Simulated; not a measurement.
# CdCl2, revPBE: a self-consistent calculation at fixed positions

Program: an electronic-structure code (development build), plane waves with its own PAW datasets. The cell is a known structure type with other elements put in, at an estimated volume. It was generated, and needn't be a real material.

## Input

Lengths are in Å, energies in eV and positions fractional. Keys for the starting density, mixing and convergence are left out.

```yaml
crystal:
  lattice:
    - [1.877161, 3.251338, 0.0]
    - [-1.877161, 3.251338, 0.0]
    - [0.0, -2.167556, 5.915035]
  atoms:
    - { symbol: Cd, position: [0.0, 0.0, 0.0] }
    - { symbol: Cl, position: [0.25, 0.25, 0.75] }
    - { symbol: Cl, position: [0.75, 0.75, 0.25] }
kpoints:
  mp_grid: { grid: [6, 6, 3], shift: [0.5, 0.5, 0.5] }
magnetization:
  spin_polarized: false
scf:
  occupations: { method: fermi_dirac, width: 0.0227 }
  lower_state_search: "off"
hamiltonian:
  pseudopotentials: { kind: paw }
  xc: revpbe
basis:
  ecutwfc: 420
```

## Result

- Free energy: -10427.8652 eV per cell, -3475.9551 eV per atom (its zero depends on the PAW datasets)
- Energy extrapolated to zero smearing: -10427.8652 eV per cell
- Valence electrons: 34
- k-points at the start of the run: 33
- Spin: not polarised

Electrons near each atom are the smooth valence density's integral over a sphere (radii in Å: Cd 1.40, Cl 1.28). The spheres may overlap, only waves up to 11 Å⁻¹ are summed, and the values aren't ionic charges.

| Atom | Electrons |
|---|---|
| Cd 1 | 18.63 |
| Cl 2 | 6.24 |
| Cl 3 | 6.24 |

Long-wave Fourier components of the smooth valence density, as its integral over the cell times exp(-iG·r), in electrons:

| h k l | d, Å | Re | Im |
|---|---|---|---|
| 0 0 1 | 5.915 | 17.6 | 0.00 |
| 0 1 0 | 3.198 | 14.0 | 0.00 |
| 1 0 0 | 3.198 | 14.0 | 0.00 |
| 1 1 -1 | 3.198 | 14.0 | 0.00 |
| 0 1 -1 | 3.053 | 6.37 | 0.00 |
| 1 0 -1 | 3.053 | 6.37 | 0.00 |
| 1 1 0 | 3.053 | 6.37 | 0.00 |
| 0 0 2 | 2.958 | 6.47 | 0.00 |
| 0 1 1 | 2.622 | 17.9 | 0.00 |
| 1 0 1 | 2.622 | 17.9 | 0.00 |
| 1 1 -2 | 2.622 | 17.9 | 0.00 |
| 0 1 -2 | 2.397 | 11.2 | 0.00 |
| 1 0 -2 | 2.397 | 11.2 | 0.00 |
| 1 1 1 | 2.397 | 11.2 | 0.00 |

This state isn't known to be the ground state.
